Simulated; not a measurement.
# Si4Rh4, LDA +U with spin-orbit coupling: a self-consistent calculation at fixed positions

Program: an electronic-structure code (development build), plane waves with its own PAW datasets. The cell is a known structure type with other elements put in, at an estimated volume. It was generated, and needn't be a real material.

## Input

Lengths are in Å, energies in eV and positions fractional. Keys for the starting density, mixing and convergence are left out.

```yaml
crystal:
  lattice:
    - [5.47575732, 0.0, 0.0]
    - [0.0, 3.16348645, 0.0]
    - [0.0, 0.0, 6.18017753]
  atoms:
    - { symbol: Si, position: [0.19, 0.25, 0.57] }
    - { symbol: Si, position: [0.31, 0.75, 0.07] }
    - { symbol: Si, position: [0.69, 0.25, 0.93] }
    - { symbol: Si, position: [0.81, 0.75, 0.43] }
    - { symbol: Rh, position: [0.005, 0.25, 0.2], spin: 1, spin_axis: [0.0, 0.0, 1.0] }
    - { symbol: Rh, position: [0.495, 0.75, 0.7], spin: 1, spin_axis: [0.0, 0.0, 1.0] }
    - { symbol: Rh, position: [0.505, 0.25, 0.3], spin: 1, spin_axis: [0.0, 0.0, 1.0] }
    - { symbol: Rh, position: [0.995, 0.75, 0.8], spin: 1, spin_axis: [0.0, 0.0, 1.0] }
kpoints:
  mp_grid: { grid: [4, 6, 3], shift: [0.0, 0.0, 0.5] }
magnetization:
  noncollinear: true
  spin_orbit: true
scf:
  occupations: { method: fermi_dirac }
hamiltonian:
  pseudopotentials: { kind: paw_fr }
  xc: lda
  hubbard:
    projectors: all-electron-ortho-atomic
    sites: [{ species: Rh, l: d, u_eff: 1.36 }]
basis:
  ecutwfc: 420
```

## Result

- Free energy: -27559.5893 eV per cell, -3444.9487 eV per atom (its zero depends on the PAW datasets)
- Energy extrapolated to zero smearing: -27559.5343 eV per cell
- Valence electrons: 84
- k-points at the start of the run: 24
- Spin: spinor wavefunctions, with every site's spin moment under 0.01 μB

Electrons near each atom are the smooth valence density's integral over a sphere (radii in Å: Si 1.40, Rh 1.40). The spheres may overlap, only waves up to 11 Å⁻¹ are summed, and the values aren't ionic charges.

| Atom | Electrons |
|---|---|
| Si 1 | 3.92 |
| Si 2 | 3.92 |
| Si 3 | 3.92 |
| Si 4 | 3.92 |
| Rh 5 | 16.78 |
| Rh 6 | 16.78 |
| Rh 7 | 16.78 |
| Rh 8 | 16.78 |

Eigenvalues of the Hubbard occupation matrices (spin and orbital together):

- Rh 5 4d: 0.79 0.79 0.80 0.80 0.82 0.82 0.90 0.90 0.91 0.91
- Rh 6 4d: 0.79 0.79 0.80 0.80 0.82 0.82 0.90 0.90 0.91 0.91
- Rh 7 4d: 0.79 0.79 0.80 0.80 0.82 0.82 0.90 0.90 0.91 0.91
- Rh 8 4d: 0.79 0.79 0.80 0.80 0.82 0.82 0.90 0.90 0.91 0.91

Long-wave Fourier components of the smooth valence density, as its integral over the cell times exp(-iG·r), in electrons:

| h k l | d, Å | Re | Im |
|---|---|---|---|
| 1 0 1 | 4.098 | 13.6 | 0.00 |
| 1 0 -1 | 4.098 | 13.6 | 0.00 |
| 0 0 2 | 3.090 | -32.8 | 0.00 |
| 0 1 1 | 2.816 | -37.1 | 0.00 |
| 0 1 -1 | 2.816 | 37.1 | 0.00 |
| 2 0 0 | 2.738 | 37.2 | 0.00 |
| 1 0 2 | 2.691 | -2.73 | 0.00 |
| 1 0 -2 | 2.691 | 2.73 | 0.00 |
| 1 1 1 | 2.504 | 1.43 | 0.00 |
| 1 1 -1 | 2.504 | 1.43 | 0.00 |
| 1 -1 1 | 2.504 | -1.43 | 0.00 |
| 1 -1 -1 | 2.504 | -1.43 | 0.00 |
| 2 0 1 | 2.503 | -1.51 | 0.00 |
| 2 0 -1 | 2.503 | 1.51 | 0.00 |

This state isn't known to be the ground state.
